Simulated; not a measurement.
# Sr2MoVO6, a composed functional: a self-consistent calculation at fixed positions

Program: an electronic-structure code (development build), plane waves with its own PAW datasets. The cell is a known structure type with other elements put in, at an estimated volume. It was generated, and needn't be a real material.

## Input

Lengths are in Å, energies in eV and positions fractional. Keys for the starting density, mixing and convergence are left out.

```yaml
crystal:
  lattice:
    - [0.0, 5.67613214, 0.0]
    - [5.67613214, 0.0, 0.0]
    - [2.83806557, 2.83806557, -4.02709031]
  atoms:
    - { symbol: Sr, position: [0.75, 0.25, 0.5] }
    - { symbol: Sr, position: [0.25, 0.75, 0.5] }
    - { symbol: Mo, position: [0.5, 0.5, 0.0] }
    - { symbol: V, position: [0.0, 0.0, 0.0] }
    - { symbol: O, position: [0.235, 0.235, 0.53] }
    - { symbol: O, position: [0.765, 0.765, 0.47] }
    - { symbol: O, position: [0.248, 0.248, 0.0] }
    - { symbol: O, position: [0.248, 0.752, 0.0] }
    - { symbol: O, position: [0.752, 0.752, 0.0] }
    - { symbol: O, position: [0.752, 0.248, 0.0] }
kpoints:
  mp_grid: { grid: [4, 4, 5], shift: [0.5, 0.5, 0.5] }
magnetization:
  spin_polarized: false
scf:
  occupations: { method: fermi_dirac }
  lower_state_search: "off"
hamiltonian:
  pseudopotentials: { kind: paw }
  xc:
    exchange: { pbe: { weight: 1.0, kappa: 1.158, mu: 0.2644 } }
    correlation: pbesol
basis:
  ecutwfc: 420
```

## Result

- Free energy: -18551.1491 eV per cell, -1855.1149 eV per atom (its zero depends on the PAW datasets)
- Energy extrapolated to zero smearing: -18551.0597 eV per cell
- Valence electrons: 83
- k-points at the start of the run: 26
- Spin: not polarised

Electrons near each atom are the smooth valence density's integral over a sphere (radii in Å: Sr 1.40, Mo 1.40, V 1.40, O 0.95). The spheres may overlap, only waves up to 11 Å⁻¹ are summed, and the values aren't ionic charges.

| Atom | Electrons |
|---|---|
| Sr 1 | 8.01 |
| Sr 2 | 8.01 |
| Mo 3 | 12.94 |
| V 4 | 13.18 |
| O 5 | 5.71 |
| O 6 | 5.71 |
| O 7 | 5.71 |
| O 8 | 5.71 |
| O 9 | 5.71 |
| O 10 | 5.71 |

Long-wave Fourier components of the smooth valence density, as its integral over the cell times exp(-iG·r), in electrons:

| h k l | d, Å | Re | Im |
|---|---|---|---|
| 0 1 1 | 4.640 | 1.21 | 0.00 |
| 1 0 1 | 4.640 | 1.21 | 0.00 |
| 0 1 0 | 4.640 | 1.21 | 0.00 |
| 1 0 0 | 4.640 | 1.21 | 0.00 |
| 0 0 1 | 4.027 | 17.6 | 0.00 |
| 1 1 1 | 4.014 | 17.4 | 0.00 |
| 1 -1 0 | 4.014 | 17.4 | 0.00 |
| 1 1 2 | 2.843 | 15.2 | 0.00 |
| 1 1 0 | 2.843 | 15.2 | 0.00 |
| 1 -1 1 | 2.843 | 15.2 | 0.00 |
| 1 -1 -1 | 2.843 | 15.2 | 0.00 |
| 0 2 1 | 2.838 | 15.0 | 0.00 |
| 2 0 1 | 2.838 | 15.0 | 0.00 |
| 0 1 2 | 2.427 | -0.95 | 0.00 |

This state isn't known to be the ground state.
